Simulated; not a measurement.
# Pd2Re2Se10Rb2, a composed functional: a self-consistent calculation at fixed positions

Program: an electronic-structure code (development build), plane waves with its own PAW datasets. The cell is a known structure type with other elements put in, then strained and with its atoms displaced. It was generated, and needn't be a real material.

## Input

Lengths are in Å, energies in eV and positions fractional. Keys for the starting density, mixing and convergence are left out.

```yaml
crystal:
  lattice:
    - [6.084961, 0.082758, -0.015525]
    - [0.096178, 7.235187, 0.034009]
    - [-1.883136, 0.01581, 9.029627]
  atoms:
    - { symbol: Pd, position: [0.501099, 0.994338, 0.510426] }
    - { symbol: Pd, position: [0.46399, 0.497477, 0.515217] }
    - { symbol: Re, position: [0.113536, 0.26223, 0.604715] }
    - { symbol: Re, position: [0.908302, 0.743729, 0.387853] }
    - { symbol: Se, position: [0.717219, 0.271052, 0.65413] }
    - { symbol: Se, position: [0.322625, 0.772822, 0.361014] }
    - { symbol: Se, position: [0.662966, 0.24993, 0.890827] }
    - { symbol: Se, position: [0.28107, 0.801548, 0.101347] }
    - { symbol: Se, position: [0.076625, 0.752489, 0.652317] }
    - { symbol: Se, position: [0.953154, 0.224588, 0.286981] }
    - { symbol: Se, position: [0.27088, 0.975823, 0.703292] }
    - { symbol: Se, position: [0.714407, 0.515372, 0.297613] }
    - { symbol: Se, position: [0.68586, 0.0068, 0.2794] }
    - { symbol: Se, position: [0.2831, 0.557529, 0.696] }
    - { symbol: Rb, position: [0.243596, 0.245827, 0.051968] }
    - { symbol: Rb, position: [0.76945, 0.744771, 0.978504] }
kpoints:
  mp_grid: { grid: [3, 3, 2], shift: [0.5, 0.0, 0.5] }
magnetization:
  spin_polarized: false
scf:
  occupations: { method: fermi_dirac, width: 0.0861 }
  lower_state_search: "off"
hamiltonian:
  pseudopotentials: { kind: paw }
  xc: { exchange: r2scan, correlation: pbesol }
basis:
  ecutwfc: 500
```

## Result

- Free energy: -97178.0601 eV per cell, -6073.6288 eV per atom (its zero depends on the PAW datasets)
- Energy extrapolated to zero smearing: -97177.9454 eV per cell
- Valence electrons: 244
- k-points at the start of the run: 9
- Spin: not polarised

Electrons near each atom are the smooth valence density's integral over a sphere (radii in Å: Pd 1.40, Re 1.40, Se 1.40, Rb 1.40). The spheres may overlap, only waves up to 11 Å⁻¹ are summed, and the values aren't ionic charges.

| Atom | Electrons |
|---|---|
| Pd 1 | 17.44 |
| Pd 2 | 17.57 |
| Re 3 | 13.54 |
| Re 4 | 14.00 |
| Se 5 | 15.28 |
| Se 6 | 15.40 |
| Se 7 | 15.10 |
| Se 8 | 15.07 |
| Se 9 | 16.54 |
| Se 10 | 15.10 |
| Se 11 | 15.72 |
| Se 12 | 15.48 |
| Se 13 | 15.28 |
| Se 14 | 16.32 |
| Rb 15 | 7.50 |
| Rb 16 | 7.50 |

Long-wave Fourier components of the smooth valence density, as its integral over the cell times exp(-iG·r), in electrons:

| h k l | d, Å | Re | Im |
|---|---|---|---|
| 0 0 1 | 9.024 | -63.2 | -0.81 |
| 0 1 0 | 7.233 | 6.75 | 7.96 |
| 1 0 0 | 5.952 | -16.9 | -9.03 |
| 0 1 1 | 5.670 | 26.5 | -16.4 |
| 0 1 -1 | 5.618 | -15.0 | -0.19 |
| 1 0 -1 | 5.521 | -23.4 | 11.6 |
| 1 1 0 | 4.661 | 36.5 | -4.94 |
| 1 0 1 | 4.554 | 36.3 | 4.76 |
| 1 -1 0 | 4.534 | -40.1 | -5.68 |
| 0 0 2 | 4.512 | -16.8 | -15.5 |
| 1 1 -1 | 4.433 | 20.4 | -14.6 |
| 1 -1 -1 | 4.346 | -16.4 | 0.73 |
| 1 0 -2 | 4.018 | 23.3 | -1.37 |
| 1 1 1 | 3.901 | -25.5 | 10.9 |

This state isn't known to be the ground state.
